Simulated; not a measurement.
# PbPd2Y, r2SCAN: a self-consistent calculation at fixed positions

Program: an electronic-structure code (development build), plane waves with its own PAW datasets. The cell is strained, with displaced atoms. It was generated, and needn't be a real material.

## Input

Lengths are in Å, energies in eV and positions fractional. Keys for the starting density, mixing and convergence are left out.

```yaml
crystal:
  lattice:
    - [-0.01881, 3.289965, 3.350977]
    - [3.393376, -0.01824, 3.350407]
    - [3.404665, 3.300684, -0.029529]
  atoms:
    - { symbol: Pb, position: [0.992637, 0.980645, 0.023642] }
    - { symbol: Pd, position: [0.262948, 0.227615, 0.214754] }
    - { symbol: Pd, position: [0.74055, 0.720881, 0.786567] }
    - { symbol: "Y", position: [0.506077, 0.49386, 0.478855] }
kpoints:
  mp_grid: { grid: [5, 5, 5], shift: [0.0, 0.0, 0.0] }
magnetization:
  spin_polarized: false
scf:
  occupations: { method: fermi_dirac, width: 0.0751 }
  lower_state_search: "off"
hamiltonian:
  pseudopotentials: { kind: paw }
  xc: r2scan
basis:
  ecutwfc: 500
```

## Result

- Free energy: -29754.8360 eV per cell, -7438.7090 eV per atom (its zero depends on the PAW datasets)
- Energy extrapolated to zero smearing: -29754.8219 eV per cell
- Valence electrons: 61
- k-points at the start of the run: 63
- Spin: not polarised

Electrons near each atom are the smooth valence density's integral over a sphere (radii in Å: Pb 1.40, Pd 1.40, Y 1.40). The spheres may overlap, only waves up to 11 Å⁻¹ are summed, and the values aren't ionic charges.

| Atom | Electrons |
|---|---|
| Pb 1 | 12.23 |
| Pd 2 | 17.43 |
| Pd 3 | 17.42 |
| Y 4 | 8.98 |

Long-wave Fourier components of the smooth valence density, as the integral over the cell of the density times exp(-iG·r), in electrons:

| h k l | d, Å | Re | Im |
|---|---|---|---|
| 0 0 1 | 3.898 | 8.83 | -2.32 |
| 0 1 0 | 3.881 | 2.02 | 0.80 |
| 1 0 0 | 3.881 | 0.71 | 0.71 |
| 1 1 1 | 3.853 | -0.94 | -1.24 |
| 0 1 1 | 3.408 | -10.4 | -3.15 |
| 1 1 0 | 3.365 | -10.9 | -2.42 |
| 1 0 1 | 3.304 | -10.8 | 0.09 |
| 1 0 -1 | 2.405 | 27.5 | 0.32 |
| 1 2 1 | 2.384 | 27.1 | 7.11 |
| 1 -1 0 | 2.375 | 27.7 | -3.93 |
| 1 1 2 | 2.370 | 26.4 | 2.75 |
| 0 1 -1 | 2.368 | 26.9 | 4.12 |
| 2 1 1 | 2.348 | 27.4 | 3.21 |
| 0 1 2 | 2.052 | -4.79 | -2.65 |

This state isn't known to be the ground state.
